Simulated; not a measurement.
# PB, a composed functional: a self-consistent calculation at fixed positions

Program: an electronic-structure code (development build), plane waves with its own PAW datasets. The cell is strained, with displaced atoms. It was generated, and needn't be a real material.

## Input

Lengths are in Å, energies in eV and positions fractional. Keys for the starting density, mixing and convergence are left out.

```yaml
crystal:
  lattice:
    - [0.001336, 2.284442, 2.287226]
    - [2.273918, 0.003932, 2.28463]
    - [2.284904, 2.292832, -0.007055]
  atoms:
    - { symbol: P, position: [0.230668, 0.301361, 0.269568] }
    - { symbol: B, position: [0.032591, 0.97331, 0.983695] }
kpoints:
  mp_grid: { grid: [7, 7, 7], shift: [0.0, 0.0, 0.5] }
magnetization:
  spin_polarized: false
scf:
  occupations: { method: fermi_dirac }
  lower_state_search: "off"
hamiltonian:
  pseudopotentials: { kind: paw }
  xc: { exchange: r2scan, correlation: pbesol }
basis:
  ecutwfc: 500
```

## Result

- Free energy: -919.2977 eV per cell, -459.6488 eV per atom (its zero depends on the PAW datasets)
- Energy extrapolated to zero smearing: -919.2957 eV per cell
- Valence electrons: 8
- k-points at the start of the run: 172
- Spin: not polarised

Electrons near each atom are the smooth valence density's integral over a sphere (radii in Å: P 1.39, B 1.15). The spheres may overlap, only waves up to 11 Å⁻¹ are summed, and the values aren't ionic charges.

| Atom | Electrons |
|---|---|
| P 1 | 5.23 |
| B 2 | 3.30 |

Long-wave Fourier components of the smooth valence density, as its integral over the cell times exp(-iG·r), in electrons:

| h k l | d, Å | Re | Im |
|---|---|---|---|
| 0 0 1 | 2.649 | 1.07 | -1.21 |
| 1 1 1 | 2.638 | 1.58 | 1.29 |
| 1 0 0 | 2.636 | 1.30 | -1.51 |
| 0 1 0 | 2.632 | 0.80 | -1.06 |
| 1 1 0 | 2.289 | 0.05 | 0.14 |
| 1 0 1 | 2.287 | 0.03 | -0.09 |
| 0 1 1 | 2.279 | 0.07 | 0.55 |
| 0 1 -1 | 1.619 | -0.13 | 0.05 |
| 1 0 -1 | 1.619 | 0.03 | -0.08 |
| 1 1 2 | 1.619 | 0.05 | 0.08 |
| 2 1 1 | 1.616 | 0.10 | -0.01 |
| 1 2 1 | 1.612 | -0.01 | 0.13 |
| 1 -1 0 | 1.610 | -0.04 | -0.12 |
| 1 1 -1 | 1.383 | -0.12 | 0.33 |

This state isn't known to be the ground state.
